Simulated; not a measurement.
# Ba2Te2, r2SCANh: a self-consistent calculation at fixed positions

Program: an electronic-structure code (development build), plane waves with its own PAW datasets. The cell is strained, with displaced atoms. It was generated, and needn't be a real material.

## Input

Lengths are in Å, energies in eV and positions fractional. Keys for the starting density, mixing and convergence are left out.

```yaml
crystal:
  lattice:
    - [-3.547191, 7.010139, 3.480736]
    - [3.586597, -0.009246, 3.538634]
    - [3.53931, 3.482109, 0.038041]
  atoms:
    - { symbol: Ba, position: [0.987044, 0.006005, 0.982366] }
    - { symbol: Ba, position: [0.513364, 0.439547, 0.008453] }
    - { symbol: Te, position: [0.234734, 0.692627, 0.505873] }
    - { symbol: Te, position: [0.730978, 0.203483, 0.588667] }
kpoints:
  mp_grid: { grid: [1, 3, 3], shift: [0, 0, 0] }
magnetization:
  spin_polarized: false
scf:
  occupations: { method: fermi_dirac }
hamiltonian:
  pseudopotentials: { kind: paw }
  xc: r2scanh
basis:
  ecutwfc: 500
```

## Result

The hybrid ran on the mesh above. Its free energy and density were then corrected to a 3×4×5 mesh, by adding the change that an r2SCAN run showed between the two meshes.

- Free energy: -25926.8348 eV per cell, -6481.7087 eV per atom (its zero depends on the PAW datasets)
- Valence electrons: 52
- k-points at the start of the run: 5
- Spin: not polarised

Electrons near each atom are the smooth valence density's integral over a sphere (radii in Å: Ba 1.40, Te 1.40). The spheres may overlap, only waves up to 11 Å⁻¹ are summed, and the values aren't ionic charges.

| Atom | Electrons |
|---|---|
| Ba 1 | 7.34 |
| Ba 2 | 7.34 |
| Te 3 | 14.20 |
| Te 4 | 14.28 |

Long-wave Fourier components of the smooth valence density, as its integral over the cell times exp(-iG·r), in electrons:

| h k l | d, Å | Re | Im |
|---|---|---|---|
| 1 0 0 | 8.101 | -0.34 | 1.27 |
| 0 1 1 | 4.287 | 7.40 | -1.15 |
| 0 1 0 | 4.253 | -0.40 | -2.52 |
| 1 0 1 | 4.204 | -5.91 | 2.88 |
| 1 -1 0 | 4.094 | -13.2 | 3.42 |
| 1 1 1 | 4.080 | -12.3 | -1.03 |
| 2 0 0 | 4.050 | -12.8 | -5.09 |
| 0 0 1 | 4.022 | -11.4 | 6.97 |
| 1 -1 -1 | 3.553 | 29.1 | -0.07 |
| 1 1 0 | 3.505 | 28.0 | 10.5 |
| 2 0 1 | 3.496 | 29.2 | -1.51 |
| 2 -1 0 | 3.253 | 1.65 | 2.71 |
| 2 1 1 | 3.224 | -5.27 | -1.03 |
| 1 0 -1 | 3.202 | 4.93 | 2.09 |

This state isn't known to be the ground state.
